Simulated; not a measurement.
# Ni2As2Mn2, r2SCAN: a self-consistent calculation at fixed positions

Program: an electronic-structure code (development build), plane waves with its own PAW datasets. The cell is a crystal's, with a point defect. It was generated, and needn't be a real material.

## Input

Lengths are in Å, energies in eV and positions fractional. Keys for the starting density, mixing and convergence are left out.

```yaml
crystal:
  lattice:
    - [3.709694, 0.010733, -0.042816]
    - [0.010733, 3.691242, -0.009722]
    - [-0.068575, -0.015571, 5.807695]
  atoms:
    - { symbol: Ni, position: [0.994547, 0.999361, 0.992139] }
    - { symbol: As, position: [0.494564, 0.499873, 0.005216] }
    - { symbol: Ni, position: [0.982969, 0.506267, 0.749684] }
    - { symbol: As, position: [0.47783, 0.987263, 0.261059] }
    - { symbol: Mn, position: [0.008664, 0.526074, 0.333698] }
    - { symbol: Mn, position: [0.480034, 0.003806, 0.659604] }
kpoints:
  mp_grid: { grid: [5, 5, 3], shift: [0.0, 0.5, 0.0] }
magnetization:
  spin_polarized: false
scf:
  occupations: { method: fermi_dirac, width: 0.1135 }
  lower_state_search: "off"
hamiltonian:
  pseudopotentials: { kind: paw }
  xc: r2scan
basis:
  ecutwfc: 500
```

## Result

- Free energy: -29222.7874 eV per cell, -4870.4646 eV per atom (its zero depends on the PAW datasets)
- Energy extrapolated to zero smearing: -29222.5427 eV per cell
- Valence electrons: 96
- k-points at the start of the run: 38
- Spin: not polarised

Electrons near each atom are the smooth valence density's integral over a sphere (radii in Å: Ni 1.38, As 1.40, Mn 1.40). The spheres may overlap, only waves up to 11 Å⁻¹ are summed, and the values aren't ionic charges.

| Atom | Electrons |
|---|---|
| Ni 1 | 18.15 |
| As 2 | 14.66 |
| Ni 3 | 18.03 |
| As 4 | 14.70 |
| Mn 5 | 14.50 |
| Mn 6 | 14.44 |

Long-wave Fourier components of the smooth valence density, as the integral over the cell of the density times exp(-iG·r), in electrons:

| h k l | d, Å | Re | Im |
|---|---|---|---|
| 0 0 1 | 5.806 | 14.8 | 3.52 |
| 1 0 0 | 3.709 | 7.31 | -1.97 |
| 0 1 0 | 3.691 | 0.17 | 3.19 |
| 1 0 -1 | 3.159 | 7.03 | -5.69 |
| 0 1 -1 | 3.122 | 0.45 | 4.24 |
| 0 1 1 | 3.108 | 4.49 | -5.76 |
| 1 0 1 | 3.093 | 2.32 | 8.13 |
| 0 0 2 | 2.903 | -9.32 | 1.63 |
| 1 1 0 | 2.624 | -18.4 | -0.92 |
| 1 -1 0 | 2.609 | -18.6 | -4.16 |
| 1 1 -1 | 2.409 | 28.8 | 3.71 |
| 1 -1 -1 | 2.391 | 28.6 | 4.69 |
| 1 1 1 | 2.373 | 31.2 | -2.92 |
| 1 -1 1 | 2.369 | 31.4 | -0.99 |

This state isn't known to be the ground state. Spin polarisation was switched off, and a magnetic state may lie much lower.
